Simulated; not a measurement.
# AgF11VZr2, PBE: a self-consistent calculation at fixed positions

Program: an electronic-structure code (development build), plane waves with its own PAW datasets. The cell is a known structure type with other elements put in, at an estimated volume. It was generated, and needn't be a real material.

## Input

Lengths are in Å, energies in eV and positions fractional. Keys for the starting density, mixing and convergence are left out.

```yaml
crystal:
  lattice:
    - [4.69495975, 3.51004835, 0.0]
    - [4.69495975, -3.51004835, 0.0]
    - [3.40074485, 0.0, -7.05677865]
  atoms:
    - { symbol: Ag, position: [0.0, 0.0, 0.0] }
    - { symbol: F, position: [0.233, 0.8, 0.6902] }
    - { symbol: F, position: [0.2, 0.767, 0.3098] }
    - { symbol: F, position: [0.767, 0.2, 0.3098] }
    - { symbol: F, position: [0.8, 0.233, 0.6902] }
    - { symbol: V, position: [0.0, 0.0, 0.5], spin: 2.0 }
    - { symbol: F, position: [0.2777, 0.2777, 0.8882] }
    - { symbol: F, position: [0.7223, 0.7223, 0.1118] }
    - { symbol: F, position: [0.3369, 0.6631, 0.0] }
    - { symbol: F, position: [0.6631, 0.3369, 0.0] }
    - { symbol: Zr, position: [0.5068, 0.5068, 0.7637] }
    - { symbol: Zr, position: [0.4932, 0.4932, 0.2363] }
    - { symbol: F, position: [0.2556, 0.2556, 0.3457] }
    - { symbol: F, position: [0.7444, 0.7444, 0.6543] }
    - { symbol: F, position: [0.5, 0.5, 0.5] }
kpoints:
  mp_grid: { grid: [4, 4, 3], shift: [0.5, 0.5, 0.0] }
magnetization:
  spin_polarized: true
scf:
  occupations: { method: fermi_dirac, width: 0.0115 }
hamiltonian:
  pseudopotentials: { kind: paw }
  xc: pbe
basis:
  ecutwfc: 420
```

## Result

- Free energy: -27778.9059 eV per cell, -1851.9271 eV per atom (its zero depends on the PAW datasets)
- Energy extrapolated to zero smearing: -27778.9059 eV per cell
- Valence electrons: 133
- k-points at the start of the run: 16
- Spin: collinear
- Total spin moment of the cell: about 3.0 μB

Electrons near each atom are the smooth valence density's integral over a sphere (radii in Å: Ag 1.40, F 0.96, V 1.40, Zr 1.40). The spheres may overlap, only waves up to 11 Å⁻¹ are summed, and the values aren't ionic charges. The spin moments are the program's own, from other spheres that don't overlap.

| Atom | Electrons | Spin moment, μB |
|---|---|---|
| Ag 1 | 17.80 | 0.00 |
| F 2 | 6.73 | 0.00 |
| F 3 | 6.73 | 0.00 |
| F 4 | 6.73 | 0.00 |
| F 5 | 6.73 | 0.00 |
| V 6 | 11.81 | 2.32 |
| F 7 | 6.74 | 0.00 |
| F 8 | 6.74 | 0.00 |
| F 9 | 6.76 | 0.00 |
| F 10 | 6.76 | 0.00 |
| Zr 11 | 10.40 | 0.01 |
| Zr 12 | 10.40 | 0.01 |
| F 13 | 6.74 | 0.00 |
| F 14 | 6.74 | 0.00 |
| F 15 | 6.77 | 0.00 |

Long-wave Fourier components of the smooth valence density, as its integral over the cell times exp(-iG·r), in electrons:

| h k l | d, Å | Re | Im |
|---|---|---|---|
| 0 0 1 | 7.057 | 7.02 | 0.00 |
| 0 1 0 | 5.402 | -1.18 | 0.00 |
| 1 0 0 | 5.402 | -1.18 | 0.00 |
| 0 1 1 | 5.012 | -2.28 | 0.00 |
| 1 0 1 | 5.012 | -2.28 | 0.00 |
| 1 1 1 | 4.618 | 6.22 | 0.00 |
| 1 1 0 | 4.229 | 59.5 | 0.00 |
| 0 1 -1 | 3.810 | 2.76 | 0.00 |
| 1 0 -1 | 3.810 | 2.76 | 0.00 |
| 1 1 2 | 3.579 | 5.14 | 0.00 |
| 0 0 2 | 3.528 | 7.91 | 0.00 |
| 1 -1 0 | 3.510 | 39.0 | 0.00 |
| 0 1 2 | 3.420 | 41.8 | 0.00 |
| 1 0 2 | 3.420 | 41.8 | 0.00 |

This state isn't known to be the ground state.
